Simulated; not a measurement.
# As2O6Ca6B2, a composed functional: a self-consistent calculation at fixed positions

Program: an electronic-structure code (development build), plane waves with its own PAW datasets. The cell is a known structure type with other elements put in, at an estimated volume, with no exact symmetry. It was generated, and needn't be a real material.

## Input

Lengths are in Å, energies in eV and positions fractional. Keys for the starting density, mixing and convergence are left out.

```yaml
crystal:
  lattice:
    - [5.09579632, -0.01547215, 0.01132197]
    - [-2.56129723, 4.4347636, 0.00421355]
    - [0.02786637, 0.02806453, 12.52764441]
  atoms:
    - { symbol: As, position: [0.001943, 0.992476, 0.000337] }
    - { symbol: As, position: [0.001876, 0.983621, 0.506324] }
    - { symbol: O, position: [0.531068, 0.042226, 0.24775] }
    - { symbol: O, position: [0.483973, 0.525074, 0.749005] }
    - { symbol: O, position: [0.947931, 0.471783, 0.250733] }
    - { symbol: O, position: [0.483146, 0.955307, 0.749827] }
    - { symbol: O, position: [0.53103, 0.478983, 0.248704] }
    - { symbol: O, position: [0.061739, 0.522364, 0.749861] }
    - { symbol: Ca, position: [0.338719, 0.682497, 0.098818] }
    - { symbol: Ca, position: [0.662878, 0.338614, 0.599578] }
    - { symbol: Ca, position: [0.340375, 0.683378, 0.398467] }
    - { symbol: Ca, position: [0.667127, 0.326403, 0.899736] }
    - { symbol: B, position: [0.339142, 0.66968, 0.750344] }
    - { symbol: B, position: [0.654903, 0.324248, 0.245396] }
    - { symbol: Ca, position: [0.020274, 0.997167, 0.251494] }
    - { symbol: Ca, position: [0.991497, 0.991538, 0.746157] }
kpoints:
  mp_grid: { grid: [4, 4, 2], shift: [0.0, 0.5, 0.5] }
magnetization:
  spin_polarized: false
scf:
  occupations: { method: fermi_dirac, width: 0.0106 }
  lower_state_search: "off"
hamiltonian:
  pseudopotentials: { kind: paw }
  xc:
    exchange: { pbe: { weight: 1.0, kappa: 0.508, mu: 0.2025 } }
    correlation: { pbe: { weight: 1.0, beta: 0.0347 } }
basis:
  ecutwfc: 420
```

## Result

- Free energy: -24324.3493 eV per cell, -1520.2718 eV per atom (its zero depends on the PAW datasets)
- Energy extrapolated to zero smearing: -24324.3493 eV per cell
- Valence electrons: 132
- k-points at the start of the run: 16
- Spin: not polarised

Electrons near each atom are the smooth valence density's integral over a sphere (radii in Å: As 1.40, O 0.95, Ca 1.40, B 1.15). The spheres may overlap, only waves up to 11 Å⁻¹ are summed, and the values aren't ionic charges.

| Atom | Electrons |
|---|---|
| As 1 | 14.05 |
| As 2 | 14.07 |
| O 3 | 6.00 |
| O 4 | 5.96 |
| O 5 | 5.94 |
| O 6 | 5.98 |
| O 7 | 6.00 |
| O 8 | 6.02 |
| Ca 9 | 8.39 |
| Ca 10 | 8.40 |
| Ca 11 | 8.38 |
| Ca 12 | 8.38 |
| B 13 | 7.16 |
| B 14 | 7.09 |
| Ca 15 | 8.48 |
| Ca 16 | 8.49 |

Long-wave Fourier components of the smooth valence density, as its integral over the cell times exp(-iG·r), in electrons:

| h k l | d, Å | Re | Im |
|---|---|---|---|
| 0 0 1 | 12.527 | -0.08 | 0.54 |
| 0 0 2 | 6.264 | -18.3 | -1.72 |
| 1 -1 0 | 4.428 | 11.4 | -3.03 |
| 0 1 0 | 4.427 | 13.6 | 3.04 |
| 1 0 0 | 4.405 | 11.1 | 0.01 |
| 0 1 1 | 4.180 | 5.44 | -1.23 |
| 1 -1 1 | 4.177 | 2.75 | 2.28 |
| 0 0 3 | 4.176 | 0.73 | 1.38 |
| 1 -1 -1 | 4.173 | -4.33 | -0.32 |
| 0 1 -1 | 4.168 | -5.00 | -0.58 |
| 1 0 1 | 4.163 | -5.76 | 0.49 |
| 1 0 -1 | 4.148 | 5.32 | -0.46 |
| 0 1 2 | 3.623 | 18.1 | 0.66 |
| 1 -1 2 | 3.619 | 16.9 | -3.60 |

This state isn't known to be the ground state.
